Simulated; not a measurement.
# O4Na2Mn2, PBE: a self-consistent calculation at fixed positions

Program: an electronic-structure code (development build), plane waves with its own PAW datasets. The cell is strained, with displaced atoms. It was generated, and needn't be a real material.

## Input

Lengths are in Å, energies in eV and positions fractional. Keys for the starting density, mixing and convergence are left out.

```yaml
crystal:
  lattice:
    - [2.916632, -0.003144, -0.01562]
    - [-0.006971, 6.133705, 0.044086]
    - [-0.026143, 0.033284, 4.785134]
  atoms:
    - { symbol: O, position: [0.228519, 0.169031, 0.73244] }
    - { symbol: O, position: [0.761261, 0.824375, 0.257367] }
    - { symbol: Na, position: [0.234439, 0.127183, 0.251072] }
    - { symbol: Na, position: [0.731894, 0.874001, 0.75089] }
    - { symbol: O, position: [0.22896, 0.573199, 0.767585] }
    - { symbol: O, position: [0.755396, 0.414414, 0.259158] }
    - { symbol: Mn, position: [0.241134, 0.628787, 0.235565] }
    - { symbol: Mn, position: [0.744949, 0.362344, 0.764325] }
kpoints:
  mp_grid: { grid: [6, 3, 4], shift: [0.0, 0.0, 0.0] }
magnetization:
  spin_polarized: false
scf:
  occupations: { method: fermi_dirac }
  lower_state_search: "off"
hamiltonian:
  pseudopotentials: { kind: paw }
  xc: pbe
basis:
  ecutwfc: 420
```

## Result

- Free energy: -13040.6054 eV per cell, -1630.0757 eV per atom (its zero depends on the PAW datasets)
- Energy extrapolated to zero smearing: -13040.4195 eV per cell
- Valence electrons: 72
- k-points at the start of the run: 38
- Spin: not polarised

Electrons near each atom are the smooth valence density's integral over a sphere (radii in Å: O 0.95, Na 1.40, Mn 1.40). The spheres may overlap, only waves up to 11 Å⁻¹ are summed, and the values aren't ionic charges.

| Atom | Electrons |
|---|---|
| O 1 | 5.71 |
| O 2 | 5.70 |
| Na 3 | 8.57 |
| Na 4 | 8.54 |
| O 5 | 5.65 |
| O 6 | 5.64 |
| Mn 7 | 15.21 |
| Mn 8 | 15.26 |

Long-wave Fourier components of the smooth valence density, as the integral over the cell of the density times exp(-iG·r), in electrons:

| h k l | d, Å | Re | Im |
|---|---|---|---|
| 0 1 0 | 6.133 | -11.2 | -0.83 |
| 0 0 1 | 4.785 | 1.71 | -0.06 |
| 0 1 1 | 3.799 | 8.85 | 1.24 |
| 0 1 -1 | 3.747 | -12.8 | 0.19 |
| 0 2 0 | 3.067 | -2.70 | 0.05 |
| 1 0 0 | 2.917 | 1.79 | 0.07 |
| 1 -1 0 | 2.636 | -2.25 | 0.79 |
| 1 1 0 | 2.632 | 1.37 | 0.00 |
| 0 2 1 | 2.599 | -17.4 | -0.41 |
| 0 2 -1 | 2.565 | 17.8 | -0.13 |
| 1 0 -1 | 2.502 | 15.0 | 1.13 |
| 1 0 1 | 2.478 | -14.9 | -1.80 |
| 0 0 2 | 2.392 | -44.1 | 0.90 |
| 1 -1 -1 | 2.324 | -1.68 | 1.39 |

This state isn't known to be the ground state. Spin polarisation was switched off, and a magnetic state may lie much lower.
